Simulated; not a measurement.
# Ba3GaF6, PBE: a self-consistent calculation at fixed positions

Program: an electronic-structure code (development build), plane waves with its own PAW datasets. The cell is a known structure type with other elements put in, then strained and with its atoms displaced. It was generated, and needn't be a real material.

## Input

Lengths are in Å, energies in eV and positions fractional. Keys for the starting density, mixing and convergence are left out.

```yaml
crystal:
  lattice:
    - [0.003986, 4.410842, 4.396587]
    - [4.331279, -0.041826, 4.442399]
    - [4.343676, 4.469051, -0.054222]
  atoms:
    - { symbol: Ba, position: [0.756409, 0.763914, 0.739818] }
    - { symbol: Ba, position: [0.257735, 0.255403, 0.248577] }
    - { symbol: Ba, position: [0.993325, 0.991106, 0.006995] }
    - { symbol: Ga, position: [0.50586, 0.500575, 0.494893] }
    - { symbol: F, position: [0.283136, 0.699312, 0.705728] }
    - { symbol: F, position: [0.712163, 0.286884, 0.722419] }
    - { symbol: F, position: [0.69527, 0.289262, 0.305748] }
    - { symbol: F, position: [0.286276, 0.705745, 0.294582] }
    - { symbol: F, position: [0.701825, 0.710264, 0.284833] }
    - { symbol: F, position: [0.289841, 0.289267, 0.71648] }
kpoints:
  mp_grid: { grid: [4, 4, 4], shift: [0.5, 0.5, 0.5] }
magnetization:
  spin_polarized: false
scf:
  occupations: { method: fermi_dirac }
  lower_state_search: "off"
hamiltonian:
  pseudopotentials: { kind: paw }
  xc: pbe
basis:
  ecutwfc: 420
```

## Result

- Free energy: -26488.1927 eV per cell, -2648.8193 eV per atom (its zero depends on the PAW datasets)
- Energy extrapolated to zero smearing: -26488.0602 eV per cell
- Valence electrons: 85
- k-points at the start of the run: 32
- Spin: not polarised

Electrons near each atom are the smooth valence density's integral over a sphere (radii in Å: Ba 1.40, Ga 1.40, F 0.96). The spheres may overlap, only waves up to 11 Å⁻¹ are summed, and the values aren't ionic charges.

| Atom | Electrons |
|---|---|
| Ba 1 | 7.42 |
| Ba 2 | 7.41 |
| Ba 3 | 7.53 |
| Ga 4 | 14.21 |
| F 5 | 6.78 |
| F 6 | 6.73 |
| F 7 | 6.80 |
| F 8 | 6.75 |
| F 9 | 6.77 |
| F 10 | 6.74 |

Long-wave Fourier components of the smooth valence density, as its integral over the cell times exp(-iG·r), in electrons:

| h k l | d, Å | Re | Im |
|---|---|---|---|
| 0 0 1 | 5.143 | -14.4 | -0.35 |
| 0 1 0 | 5.123 | -14.1 | 0.21 |
| 1 1 1 | 5.061 | -15.0 | 0.16 |
| 1 0 0 | 5.055 | -14.5 | 0.34 |
| 1 0 1 | 4.460 | 18.6 | 1.26 |
| 1 1 0 | 4.446 | 19.0 | 2.75 |
| 0 1 1 | 4.335 | 19.5 | 0.23 |
| 0 1 -1 | 3.185 | 11.7 | -0.70 |
| 1 1 2 | 3.115 | 12.1 | 0.74 |
| 2 1 1 | 3.114 | 11.6 | 0.37 |
| 1 0 -1 | 3.107 | 12.0 | -1.50 |
| 1 -1 0 | 3.103 | 11.8 | -0.08 |
| 1 2 1 | 3.101 | 12.4 | -1.84 |
| 1 0 2 | 2.701 | -4.01 | -0.98 |

This state isn't known to be the ground state.
